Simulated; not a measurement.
# In2CdTe4, a composed functional: a self-consistent calculation at fixed positions

Program: an electronic-structure code (development build), plane waves with its own PAW datasets. The cell is a known structure type with other elements put in, then strained and with its atoms displaced. It was generated, and needn't be a real material.

## Input

Lengths are in Å, energies in eV and positions fractional. Keys for the starting density, mixing and convergence are left out.

```yaml
crystal:
  lattice:
    - [-0.032678, 6.196734, 0.032567]
    - [6.024369, -0.032678, 0.001175]
    - [2.994671, 3.049467, -6.015962]
  atoms:
    - { symbol: In, position: [0.740164, 0.25358, 0.50577] }
    - { symbol: Cd, position: [0.004084, 0.995947, 0.007107] }
    - { symbol: Te, position: [0.354164, 0.394279, 0.743845] }
    - { symbol: Te, position: [0.614383, 0.091692, 0.276862] }
    - { symbol: Te, position: [0.909367, 0.85733, 0.726975] }
    - { symbol: Te, position: [0.153578, 0.618287, 0.258797] }
    - { symbol: In, position: [0.51052, 0.50744, 0.981317] }
kpoints:
  mp_grid: { grid: [3, 4, 3], shift: [0.0, 0.5, 0.5] }
magnetization:
  spin_polarized: false
scf:
  occupations: { method: methfessel_paxton, width: 0.0136 }
  lower_state_search: "off"
hamiltonian:
  pseudopotentials: { kind: paw }
  xc: { exchange: { b88: 0.25, rpw86: 0.75 }, correlation: pbe }
basis:
  ecutwfc: 420
```

## Result

- Free energy: -47669.2909 eV per cell, -6809.8987 eV per atom (its zero depends on the PAW datasets)
- Energy extrapolated to zero smearing: -47669.2909 eV per cell
- Valence electrons: 110
- k-points at the start of the run: 18
- Spin: not polarised

Electrons near each atom are the smooth valence density's integral over a sphere (radii in Å: In 1.40, Cd 1.40, Te 1.40). The spheres may overlap, only waves up to 11 Å⁻¹ are summed, and the values aren't ionic charges.

| Atom | Electrons |
|---|---|
| In 1 | 11.60 |
| Cd 2 | 18.90 |
| Te 3 | 14.27 |
| Te 4 | 14.24 |
| Te 5 | 14.21 |
| Te 6 | 14.23 |
| In 7 | 11.65 |

Long-wave Fourier components of the smooth valence density, as its integral over the cell times exp(-iG·r), in electrons:

| h k l | d, Å | Re | Im |
|---|---|---|---|
| 0 0 1 | 6.033 | 12.1 | 0.90 |
| 1 0 0 | 5.536 | 6.80 | 5.31 |
| 1 0 1 | 5.488 | 8.12 | -8.58 |
| 0 1 0 | 5.391 | 5.73 | -5.68 |
| 0 1 1 | 5.389 | 5.02 | 5.55 |
| 1 -1 0 | 4.343 | 15.5 | 1.69 |
| 1 1 1 | 4.296 | 15.8 | -2.79 |
| 1 -1 -1 | 3.536 | 27.8 | -41.6 |
| 1 -1 1 | 3.513 | 36.8 | 41.0 |
| 1 1 0 | 3.512 | 31.4 | 41.5 |
| 1 1 2 | 3.487 | 31.2 | -42.4 |
| 1 0 -1 | 3.390 | 6.26 | -11.6 |
| 1 0 2 | 3.357 | 5.37 | 6.01 |
| 0 1 -1 | 3.346 | 4.70 | 12.8 |

This state isn't known to be the ground state.
